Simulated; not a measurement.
# S2TlCo2Ni3Zr3Si3, a composed functional: a self-consistent calculation at fixed positions

Program: an electronic-structure code (development build), plane waves with its own PAW datasets. The cell is a stack of two films. It was generated, and needn't be a real material.

## Input

Lengths are in Å, energies in eV and positions fractional. Keys for the starting density, mixing and convergence are left out.

```yaml
crystal:
  lattice:
    - [7.802392, 0.02461, 0.009406]
    - [-0.394723, 3.611564, 0.012977]
    - [0.010736, 0.032474, 8.810529]
  atoms:
    - { symbol: S, position: [0.049507, 0.78718, 0.215817] }
    - { symbol: S, position: [0.397905, 0.448213, 0.16447] }
    - { symbol: Tl, position: [0.729469, 0.174632, 0.190449] }
    - { symbol: Co, position: [0.170421, 0.331227, 0.076339] }
    - { symbol: Co, position: [0.308966, 0.909389, 0.26691] }
    - { symbol: Ni, position: [0.104012, 0.156779, 0.595435] }
    - { symbol: Ni, position: [0.585541, 0.193074, 0.880095] }
    - { symbol: Ni, position: [0.449743, 0.226054, 0.458764] }
    - { symbol: Zr, position: [0.90561, 0.743664, 0.749217] }
    - { symbol: Zr, position: [0.403443, 0.685425, 0.706495] }
    - { symbol: Zr, position: [0.748132, 0.6849, 0.427731] }
    - { symbol: Si, position: [0.206081, 0.625169, 0.450899] }
    - { symbol: Si, position: [0.679829, 0.164793, 0.656052] }
    - { symbol: Si, position: [0.200573, 0.174665, 0.83018] }
kpoints:
  mp_grid: { grid: [3, 5, 2], shift: [0.5, 0.5, 0.5] }
magnetization:
  spin_polarized: false
scf:
  occupations: { method: fermi_dirac }
  lower_state_search: "off"
hamiltonian:
  pseudopotentials: { kind: paw }
  xc: { exchange: { pbe: 0.14, rpw86: 0.86 }, correlation: pbe }
basis:
  ecutwfc: 420
```

## Result

- Free energy: -55821.3901 eV per cell, -3987.2422 eV per atom (its zero depends on the PAW datasets)
- Energy extrapolated to zero smearing: -55821.1947 eV per cell
- Valence electrons: 161
- k-points at the start of the run: 15
- Spin: not polarised

Electrons near each atom are the smooth valence density's integral over a sphere (radii in Å: S 1.32, Tl 1.40, Co 1.39, Ni 1.38, Zr 1.40, Si 1.40). The spheres may overlap, only waves up to 11 Å⁻¹ are summed, and the values aren't ionic charges.

| Atom | Electrons |
|---|---|
| S 1 | 5.55 |
| S 2 | 5.90 |
| Tl 3 | 11.38 |
| Co 4 | 17.17 |
| Co 5 | 17.79 |
| Ni 6 | 17.99 |
| Ni 7 | 17.58 |
| Ni 8 | 17.74 |
| Zr 9 | 10.06 |
| Zr 10 | 10.13 |
| Zr 11 | 10.06 |
| Si 12 | 3.90 |
| Si 13 | 3.90 |
| Si 14 | 3.68 |

Long-wave Fourier components of the smooth valence density, as its integral over the cell times exp(-iG·r), in electrons:

| h k l | d, Å | Re | Im |
|---|---|---|---|
| 0 0 1 | 8.810 | -13.7 | -6.10 |
| 1 0 0 | 7.759 | -15.8 | -22.4 |
| 1 0 1 | 5.832 | -10.3 | 7.52 |
| 1 0 -1 | 5.814 | 14.9 | -0.30 |
| 0 0 2 | 4.405 | -8.71 | -8.71 |
| 2 0 0 | 3.879 | -5.66 | -11.8 |
| 1 0 2 | 3.836 | -23.3 | -33.7 |
| 1 0 -2 | 3.825 | 20.0 | 28.8 |
| 0 1 0 | 3.613 | 16.3 | -31.9 |
| 2 0 1 | 3.555 | 0.67 | 10.1 |
| 2 0 -1 | 3.546 | -20.5 | -44.9 |
| 1 -1 0 | 3.416 | 3.58 | -15.6 |
| 0 1 1 | 3.351 | -5.50 | -10.1 |
| 0 1 -1 | 3.334 | -10.5 | -5.34 |

This state isn't known to be the ground state.
